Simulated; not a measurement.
# PtSb2, r2SCAN with spin-orbit coupling: a self-consistent calculation at fixed positions

Program: an electronic-structure code (development build), plane waves with its own PAW datasets. The cell is a known structure type with other elements put in, then strained and with its atoms displaced. It was generated, and needn't be a real material.

## Input

Lengths are in Å, energies in eV and positions fractional. Keys for the starting density, mixing and convergence are left out.

```yaml
crystal:
  lattice:
    - [1.871173, 3.402802, 0.031749]
    - [-1.981477, 3.466486, 0.067562]
    - [-0.046455, 0.074375, 4.911693]
  atoms:
    - { symbol: Pt, position: [0.0176, 0.011673, 0.924013] }
    - { symbol: Sb, position: [0.406136, 0.257591, 0.230471] }
    - { symbol: Sb, position: [0.679631, 0.71025, 0.741937] }
kpoints:
  mp_grid: { grid: [5, 5, 4], shift: [0.5, 0.0, 0.0] }
magnetization:
  noncollinear: true
  spin_orbit: true
scf:
  occupations: { method: fermi_dirac, width: 0.0301 }
hamiltonian:
  pseudopotentials: { kind: paw_fr }
  xc: r2scan
basis:
  ecutwfc: 500
```

## Result

- Free energy: -25488.2149 eV per cell, -8496.0716 eV per atom (its zero depends on the PAW datasets)
- Energy extrapolated to zero smearing: -25488.2124 eV per cell
- Valence electrons: 48
- k-points at the start of the run: 51
- Spin: spinor wavefunctions, with every site's spin moment under 0.01 μB

Electrons near each atom are the smooth valence density's integral over a sphere (radii in Å: Pt 1.40, Sb 1.40). The spheres may overlap, only waves up to 11 Å⁻¹ are summed, and the values aren't ionic charges.

| Atom | Electrons |
|---|---|
| Pt 1 | 17.63 |
| Sb 2 | 13.18 |
| Sb 3 | 13.56 |

Long-wave Fourier components of the smooth valence density, as its integral over the cell times exp(-iG·r), in electrons:

| h k l | d, Å | Re | Im |
|---|---|---|---|
| 0 0 1 | 4.910 | 13.9 | 6.86 |
| 1 1 0 | 3.432 | -0.59 | -0.08 |
| 0 1 0 | 3.405 | 9.22 | -1.18 |
| 1 0 0 | 3.313 | -0.21 | 1.99 |
| 1 1 1 | 2.852 | 22.3 | 1.98 |
| 0 1 1 | 2.839 | -7.03 | 0.93 |
| 1 1 -1 | 2.775 | -4.56 | -2.94 |
| 0 1 -1 | 2.759 | 24.7 | -5.03 |
| 1 0 -1 | 2.748 | 19.6 | -9.69 |
| 1 0 1 | 2.744 | -3.31 | 5.91 |
| 0 0 2 | 2.455 | -9.48 | 4.60 |
| 1 1 2 | 2.025 | 13.0 | 4.55 |
| 0 1 2 | 2.021 | 5.00 | 5.18 |
| 1 2 0 | 1.995 | 15.9 | -2.25 |

This state isn't known to be the ground state.
